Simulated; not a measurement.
# Cs2FeF6Na, r2SCAN +U: a self-consistent calculation at fixed positions

Program: an electronic-structure code (development build), plane waves with its own PAW datasets. The cell is strained, with displaced atoms. It was generated, and needn't be a real material.

## Input

Lengths are in Å, energies in eV and positions fractional. Keys for the starting density, mixing and convergence are left out.

```yaml
crystal:
  lattice:
    - [0.023769, 4.337427, 4.315426]
    - [4.348004, -0.017288, 4.356483]
    - [4.371415, 4.401894, -0.040699]
  atoms:
    - { symbol: Cs, position: [0.265366, 0.256333, 0.215795] }
    - { symbol: Cs, position: [0.745599, 0.751741, 0.733545] }
    - { symbol: Fe, position: [0.975199, 0.032951, 0.99897], spin: 4.0 }
    - { symbol: F, position: [0.772257, 0.208033, 0.24852] }
    - { symbol: F, position: [0.245059, 0.756093, 0.20917] }
    - { symbol: F, position: [0.208194, 0.772949, 0.785905] }
    - { symbol: F, position: [0.747345, 0.231927, 0.76793] }
    - { symbol: F, position: [0.225879, 0.197549, 0.797347] }
    - { symbol: F, position: [0.784275, 0.780922, 0.226231] }
    - { symbol: Na, position: [0.524255, 0.511265, 0.484806] }
kpoints:
  mp_grid: { grid: [4, 4, 4], shift: [0.0, 0.5, 0.0] }
magnetization:
  spin_polarized: true
scf:
  occupations: { method: fermi_dirac }
hamiltonian:
  pseudopotentials: { kind: paw }
  xc: r2scan
  hubbard:
    projectors: all-electron-ortho-atomic
    sites: [{ species: Fe, l: d, u: 5.54, j: 0.47 }]
    double_counting: amf
basis:
  ecutwfc: 500
```

## Result

- Free energy: -22219.3786 eV per cell, -2221.9379 eV per atom (its zero depends on the PAW datasets)
- Energy extrapolated to zero smearing: -22219.3786 eV per cell
- Valence electrons: 85
- k-points at the start of the run: 32
- Spin: collinear
- Total spin moment of the cell: about 1.0 μB

Electrons near each atom are the smooth valence density's integral over a sphere (radii in Å: Cs 1.40, Fe 1.40, F 0.96, Na 1.40). The spheres may overlap, only waves up to 11 Å⁻¹ are summed, and the values aren't ionic charges. The spin moments are the program's own, from other spheres that don't overlap.

| Atom | Electrons | Spin moment, μB |
|---|---|---|
| Cs 1 | 6.72 | 0.00 |
| Cs 2 | 6.71 | 0.00 |
| Fe 3 | 15.92 | 0.76 |
| F 4 | 6.76 | 0.03 |
| F 5 | 6.72 | 0.01 |
| F 6 | 6.72 | 0.01 |
| F 7 | 6.74 | 0.02 |
| F 8 | 6.77 | 0.04 |
| F 9 | 6.75 | 0.02 |
| Na 10 | 8.30 | 0.00 |

Eigenvalues of the Hubbard occupation matrices (spin up; spin down):

- Fe 3 3d: 0.12 0.17 0.99 0.99 1.00; 0.08 0.15 0.22 1.00 1.00

Long-wave Fourier components of the smooth valence density, as the integral over the cell of the density times exp(-iG·r), in electrons:

| h k l | d, Å | Re | Im |
|---|---|---|---|
| 0 0 1 | 5.085 | 13.3 | -0.78 |
| 0 1 0 | 5.048 | 12.4 | -1.66 |
| 1 1 1 | 5.022 | 12.0 | 0.57 |
| 1 0 0 | 4.986 | 10.0 | 3.30 |
| 1 0 1 | 4.378 | 22.8 | -2.76 |
| 1 1 0 | 4.356 | 23.8 | 0.20 |
| 0 1 1 | 4.348 | 23.2 | -1.86 |
| 0 1 -1 | 3.117 | 14.3 | -3.83 |
| 1 1 2 | 3.102 | 13.8 | -1.45 |
| 1 2 1 | 3.078 | 14.2 | -2.80 |
| 1 0 -1 | 3.077 | 14.0 | -3.97 |
| 1 -1 0 | 3.068 | 13.0 | 2.38 |
| 2 1 1 | 3.059 | 13.6 | -0.42 |
| 1 0 2 | 2.658 | 2.90 | 0.26 |

This state isn't known to be the ground state.
